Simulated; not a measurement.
# Lu2As2O8, r2SCAN: a self-consistent calculation at fixed positions

Program: an electronic-structure code (development build), plane waves with its own PAW datasets. The cell is a slab in vacuum. It was generated, and needn't be a real material.

## Input

Lengths are in Å, energies in eV and positions fractional. Keys for the starting density, mixing and convergence are left out.

```yaml
crystal:
  lattice:
    - [5.830856, 0.0, 0.0]
    - [-1.778219, -5.793092, 0.0]
    - [0.0, 0.0, 13.867679]
  atoms:
    - { symbol: Lu, position: [0.009242, 0.494875, 0.212174] }
    - { symbol: Lu, position: [0.400617, 0.090833, 0.133204] }
    - { symbol: As, position: [0.634295, 0.87861, 0.300408] }
    - { symbol: As, position: [0.797191, 0.697336, 0.0456] }
    - { symbol: O, position: [0.738268, 0.118561, 0.231807] }
    - { symbol: O, position: [0.269104, 0.235275, 0.259734] }
    - { symbol: O, position: [0.366184, 0.762444, 0.232601] }
    - { symbol: O, position: [0.655587, 0.898507, 0.041615] }
    - { symbol: O, position: [0.691708, 0.422576, 0.099672] }
    - { symbol: O, position: [0.821451, 0.70341, 0.292171] }
    - { symbol: O, position: [0.069186, 0.797861, 0.099858] }
    - { symbol: O, position: [0.19399, 0.34681, 0.087599] }
kpoints:
  mp_grid: { grid: [3, 3, 1], shift: [0.5, 0.5, 0.0] }
magnetization:
  spin_polarized: false
scf:
  occupations: { method: methfessel_paxton, width: 0.0166 }
  lower_state_search: "off"
hamiltonian:
  pseudopotentials: { kind: paw }
  xc: r2scan
basis:
  ecutwfc: 500
```

## Result

- Free energy: -43764.3515 eV per cell, -3647.0293 eV per atom (its zero depends on the PAW datasets)
- Energy extrapolated to zero smearing: -43764.3516 eV per cell
- Valence electrons: 128
- k-points at the start of the run: 5
- Spin: not polarised

Electrons near each atom are the smooth valence density's integral over a sphere (radii in Å: Lu 1.40, As 1.40, O 0.95). The spheres may overlap, only waves up to 11 Å⁻¹ are summed, and the values aren't ionic charges.

| Atom | Electrons |
|---|---|
| Lu 1 | 22.80 |
| Lu 2 | 22.87 |
| As 3 | 15.51 |
| As 4 | 15.75 |
| O 5 | 5.80 |
| O 6 | 5.41 |
| O 7 | 5.74 |
| O 8 | 5.71 |
| O 9 | 5.73 |
| O 10 | 5.73 |
| O 11 | 5.80 |
| O 12 | 5.42 |

Long-wave Fourier components of the smooth valence density, as its integral over the cell times exp(-iG·r), in electrons:

| h k l | d, Å | Re | Im |
|---|---|---|---|
| 0 0 1 | 13.868 | 51.3 | -94.9 |
| 0 0 2 | 6.934 | -32.9 | -50.2 |
| 0 1 0 | 5.793 | 3.20 | 11.6 |
| 1 0 0 | 5.574 | -1.26 | 10.9 |
| 0 1 1 | 5.345 | 3.89 | 0.18 |
| 0 1 -1 | 5.345 | -3.76 | 2.50 |
| 1 0 1 | 5.172 | 2.28 | 0.92 |
| 1 0 -1 | 5.172 | -2.94 | 1.86 |
| 1 -1 0 | 4.778 | -14.9 | -11.0 |
| 0 0 3 | 4.623 | -11.1 | 1.15 |
| 1 -1 1 | 4.517 | -4.58 | -0.11 |
| 1 -1 -1 | 4.517 | 2.08 | -40.7 |
| 0 1 2 | 4.446 | -7.53 | 6.70 |
| 0 1 -2 | 4.446 | 15.6 | 3.88 |

This state isn't known to be the ground state.
